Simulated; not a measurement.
# CdCo2FeN, r2SCANh: a self-consistent calculation at fixed positions

Program: an electronic-structure code (development build), plane waves with its own PAW datasets. The cell is a crystal's, with a point defect. It was generated, and needn't be a real material.

## Input

Lengths are in Å, energies in eV and positions fractional. Keys for the starting density, mixing and convergence are left out.

```yaml
crystal:
  lattice:
    - [3.788631, 0.055111, -0.034044]
    - [0.055111, 3.697844, 0.026086]
    - [-0.034044, 0.026086, 3.814943]
  atoms:
    - { symbol: Cd, position: [0.992686, 0.985283, 0.988525] }
    - { symbol: Co, position: [0.997887, 0.52123, 0.49898], spin: 3.0 }
    - { symbol: Co, position: [0.50492, 0.012658, 0.465831], spin: 3.0 }
    - { symbol: Fe, position: [0.481786, 0.508338, 0.990354], spin: 4.0 }
    - { symbol: "N", position: [0.51047, 0.505379, 0.498395] }
kpoints:
  mp_grid: { grid: [3, 3, 3], shift: [0, 0, 0] }
magnetization:
  spin_polarized: true
scf:
  occupations: { method: fermi_dirac }
hamiltonian:
  pseudopotentials: { kind: paw }
  xc: r2scanh
basis:
  ecutwfc: 500
```

## Result

The hybrid ran on the mesh above. Its free energy and density were then corrected to a 5×5×5 mesh, by adding the change that an r2SCAN run showed between the two meshes.

- Free energy: -23397.6662 eV per cell, -4679.5332 eV per atom (its zero depends on the PAW datasets)
- Valence electrons: 75
- k-points at the start of the run: 14
- Spin: collinear
- Total spin moment of the cell: about 4.9 μB

Electrons near each atom are the smooth valence density's integral over a sphere (radii in Å: Cd 1.40, Co 1.39, Fe 1.40, N 1.02). The spheres may overlap, only waves up to 11 Å⁻¹ are summed, and the values aren't ionic charges. The spin moments are the program's own, from other spheres that don't overlap.

| Atom | Electrons | Spin moment, μB |
|---|---|---|
| Cd 1 | 19.22 | -0.06 |
| Co 2 | 17.44 | 1.30 |
| Co 3 | 17.57 | 1.30 |
| Fe 4 | 16.37 | 2.29 |
| N 5 | 5.32 | 0.09 |

Long-wave Fourier components of the smooth valence density, as its integral over the cell times exp(-iG·r), in electrons:

| h k l | d, Å | Re | Im |
|---|---|---|---|
| 0 0 1 | 3.814 | -3.27 | -1.23 |
| 1 0 0 | 3.787 | -1.17 | 0.11 |
| 0 1 0 | 3.696 | -1.20 | 2.94 |
| 1 0 -1 | 2.712 | 4.39 | -4.15 |
| 1 1 0 | 2.685 | 2.32 | 4.82 |
| 0 1 1 | 2.674 | 4.51 | -1.25 |
| 1 0 1 | 2.663 | 4.53 | 1.35 |
| 0 1 -1 | 2.636 | 5.05 | 3.12 |
| 1 -1 0 | 2.607 | 2.12 | -1.22 |
| 1 1 -1 | 2.198 | 37.0 | -3.65 |
| 1 1 1 | 2.193 | 37.2 | 3.39 |
| 1 -1 -1 | 2.175 | 37.1 | -0.39 |
| 1 -1 1 | 2.130 | 36.0 | 6.51 |
| 0 0 2 | 1.907 | 36.0 | 6.19 |

This state isn't known to be the ground state. A hybrid can settle in a wrong state on a partly filled d or f shell, so these values are doubtful.
